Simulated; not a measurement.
# NiSe, r2SCAN: a self-consistent calculation at fixed positions

Program: an electronic-structure code (development build), plane waves with its own PAW datasets. The cell is a known structure type with other elements put in, at an estimated volume. It was generated, and needn't be a real material.

## Input

Lengths are in Å, energies in eV and positions fractional. Keys for the starting density, mixing and convergence are left out.

```yaml
crystal:
  lattice:
    - [0.0, 2.65437669, 2.65437669]
    - [2.65437669, 0.0, 2.65437669]
    - [2.65437669, 2.65437669, 0.0]
  atoms:
    - { symbol: Ni, position: [0.0, 0.0, 0.0], spin: 2.0 }
    - { symbol: Se, position: [0.5, 0.5, 0.5] }
kpoints:
  mp_grid: { grid: [6, 6, 6], shift: [0.0, 0.0, 0.0] }
magnetization:
  spin_polarized: true
scf:
  occupations: { method: fermi_dirac, width: 0.0377 }
hamiltonian:
  pseudopotentials: { kind: paw }
  xc: r2scan
basis:
  ecutwfc: 500
```

## Result

- Free energy: -11323.6013 eV per cell, -5661.8006 eV per atom (its zero depends on the PAW datasets)
- Energy extrapolated to zero smearing: -11323.5985 eV per cell
- Valence electrons: 34
- k-points at the start of the run: 16
- Spin: collinear
- Total spin moment of the cell: about 1.5 μB

Electrons near each atom are the smooth valence density's integral over a sphere (radii in Å: Ni 1.38, Se 1.40). The spheres may overlap, only waves up to 11 Å⁻¹ are summed, and the values aren't ionic charges. The spin moments are the program's own, from other spheres that don't overlap.

| Atom | Electrons | Spin moment, μB |
|---|---|---|
| Ni 1 | 17.17 | 1.28 |
| Se 2 | 15.09 | 0.12 |

Long-wave Fourier components of the smooth valence density, as the integral over the cell of the density times exp(-iG·r), in electrons:

| h k l | d, Å | Re | Im |
|---|---|---|---|
| 0 0 1 | 3.065 | 2.61 | 0.00 |
| 0 1 0 | 3.065 | 2.61 | 0.00 |
| 1 0 0 | 3.065 | 2.61 | 0.00 |
| 1 1 1 | 3.065 | 2.61 | 0.00 |
| 0 1 1 | 2.654 | 22.7 | 0.00 |
| 1 0 1 | 2.654 | 22.7 | 0.00 |
| 1 1 0 | 2.654 | 22.7 | 0.00 |
| 0 1 -1 | 1.877 | 17.2 | 0.00 |
| 1 0 -1 | 1.877 | 17.2 | 0.00 |
| 1 1 2 | 1.877 | 17.2 | 0.00 |
| 1 -1 0 | 1.877 | 17.2 | 0.00 |
| 1 2 1 | 1.877 | 17.2 | 0.00 |
| 2 1 1 | 1.877 | 17.2 | 0.00 |
| 0 1 2 | 1.601 | 2.46 | 0.00 |

This state isn't known to be the ground state.
